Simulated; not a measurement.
# B6, r2SCAN: a self-consistent calculation at fixed positions

Program: an electronic-structure code (development build), plane waves with its own PAW datasets. The cell is a known structure type with other elements put in, then strained and with its atoms displaced. It was generated, and needn't be a real material.

## Input

Lengths are in Å, energies in eV and positions fractional. Keys for the starting density, mixing and convergence are left out.

```yaml
crystal:
  lattice:
    - [3.575218, 0.005994, -0.004019]
    - [0.005994, 3.612255, 0.020545]
    - [-0.002564, 0.013109, 2.313389]
  atoms:
    - { symbol: B, position: [0.003279, 0.009777, 0.020324] }
    - { symbol: B, position: [0.517791, 0.533341, 0.517032] }
    - { symbol: B, position: [0.291057, 0.300317, 0.006981] }
    - { symbol: B, position: [0.174122, 0.81587, 0.510792] }
    - { symbol: B, position: [0.680817, 0.683611, 0.0366] }
    - { symbol: B, position: [0.790354, 0.242709, 0.4601] }
kpoints:
  mp_grid: { grid: [5, 5, 8], shift: [0.5, 0.0, 0.5] }
magnetization:
  spin_polarized: false
scf:
  occupations: { method: fermi_dirac, width: 0.1195 }
  lower_state_search: "off"
hamiltonian:
  pseudopotentials: { kind: paw }
  xc: r2scan
basis:
  ecutwfc: 500
```

## Result

- Free energy: -925.7941 eV per cell, -154.2990 eV per atom (its zero depends on the PAW datasets)
- Energy extrapolated to zero smearing: -925.7686 eV per cell
- Valence electrons: 18
- k-points at the start of the run: 100
- Spin: not polarised

Electrons near each atom are the smooth valence density's integral over a sphere (radii in Å: B 1.15). The spheres may overlap, only waves up to 11 Å⁻¹ are summed, and the values aren't ionic charges.

| Atom | Electrons |
|---|---|
| B 1 | 5.12 |
| B 2 | 5.35 |
| B 3 | 3.85 |
| B 4 | 4.06 |
| B 5 | 4.32 |
| B 6 | 4.02 |

Long-wave Fourier components of the smooth valence density, as its integral over the cell times exp(-iG·r), in electrons:

| h k l | d, Å | Re | Im |
|---|---|---|---|
| 0 1 0 | 3.612 | -0.43 | 0.14 |
| 1 0 0 | 3.575 | 0.06 | 0.24 |
| 1 1 0 | 2.545 | 3.05 | -1.03 |
| 1 -1 0 | 2.537 | 3.05 | -0.32 |
| 0 0 1 | 2.313 | -0.01 | -0.47 |
| 0 1 1 | 1.958 | 0.71 | -0.30 |
| 1 0 -1 | 1.944 | 0.46 | -0.04 |
| 1 0 1 | 1.940 | 0.96 | -0.32 |
| 0 1 -1 | 1.938 | 0.89 | -0.06 |
| 0 2 0 | 1.806 | -0.08 | -0.16 |
| 2 0 0 | 1.788 | 0.03 | -0.59 |
| 1 -1 -1 | 1.718 | 0.85 | 0.17 |
| 1 1 1 | 1.717 | -0.99 | -0.04 |
| 1 1 -1 | 1.706 | -0.77 | 0.08 |

This state isn't known to be the ground state.
